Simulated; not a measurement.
# O4Br2Cd2Bi2, PBE with spin-orbit coupling: a self-consistent calculation at fixed positions

Program: an electronic-structure code (development build), plane waves with its own PAW datasets. The cell is a known structure type with other elements put in, at an estimated volume. It was generated, and needn't be a real material.

## Input

Lengths are in Å, energies in eV and positions fractional. Keys for the starting density, mixing and convergence are left out.

```yaml
crystal:
  lattice:
    - [7.725393, 0.0, 0.0]
    - [0.0, 4.214767, 0.0]
    - [-1.233021, 0.0, 6.044801]
  atoms:
    - { symbol: O, position: [0.864, 0.25, 0.513] }
    - { symbol: O, position: [0.136, 0.75, 0.487] }
    - { symbol: O, position: [0.4, 0.25, 0.555] }
    - { symbol: O, position: [0.6, 0.75, 0.445] }
    - { symbol: Br, position: [0.8182, 0.75, 0.036] }
    - { symbol: Br, position: [0.1818, 0.25, 0.964] }
    - { symbol: Cd, position: [0.9092, 0.75, 0.6637] }
    - { symbol: Cd, position: [0.0908, 0.25, 0.3363] }
    - { symbol: Bi, position: [0.5954, 0.25, 0.3101] }
    - { symbol: Bi, position: [0.4046, 0.75, 0.6899] }
kpoints:
  mp_grid: { grid: [3, 4, 3], shift: [0.0, 0.0, 0.5] }
magnetization:
  noncollinear: true
  spin_orbit: true
scf:
  occupations: { method: cold, width: 0.0606 }
hamiltonian:
  pseudopotentials: { kind: paw_fr }
  xc: pbe
basis:
  ecutwfc: 420
```

## Result

- Free energy: -49228.0638 eV per cell, -4922.8064 eV per atom (its zero depends on the PAW datasets)
- Energy extrapolated to zero smearing: -49228.0638 eV per cell
- Valence electrons: 108
- k-points at the start of the run: 15
- Spin: spinor wavefunctions, with every site's spin moment under 0.01 μB

Electrons near each atom are the smooth valence density's integral over a sphere (radii in Å: O 0.95, Br 1.40, Cd 1.40, Bi 1.40). The spheres may overlap, only waves up to 11 Å⁻¹ are summed, and the values aren't ionic charges.

| Atom | Electrons |
|---|---|
| O 1 | 5.60 |
| O 2 | 5.60 |
| O 3 | 5.62 |
| O 4 | 5.62 |
| Br 5 | 6.13 |
| Br 6 | 6.13 |
| Cd 7 | 18.70 |
| Cd 8 | 18.70 |
| Bi 9 | 12.74 |
| Bi 10 | 12.74 |

Long-wave Fourier components of the smooth valence density, as the integral over the cell of the density times exp(-iG·r), in electrons:

| h k l | d, Å | Re | Im |
|---|---|---|---|
| 1 0 0 | 7.569 | 12.8 | 0.00 |
| 0 0 1 | 6.045 | -38.3 | 0.00 |
| 1 0 -1 | 5.264 | -2.37 | 0.00 |
| 1 0 1 | 4.321 | -3.46 | 0.00 |
| 2 0 0 | 3.785 | 16.1 | 0.00 |
| 1 1 0 | 3.682 | -11.1 | 0.00 |
| 1 -1 0 | 3.682 | 11.1 | 0.00 |
| 2 0 -1 | 3.542 | 26.6 | 0.00 |
| 0 1 1 | 3.457 | -36.0 | 0.00 |
| 0 1 -1 | 3.457 | 36.0 | 0.00 |
| 1 1 -1 | 3.290 | 5.30 | 0.00 |
| 1 -1 -1 | 3.290 | -5.30 | 0.00 |
| 1 0 -2 | 3.023 | -5.51 | 0.00 |
| 0 0 2 | 3.022 | -3.14 | 0.00 |

This state isn't known to be the ground state.
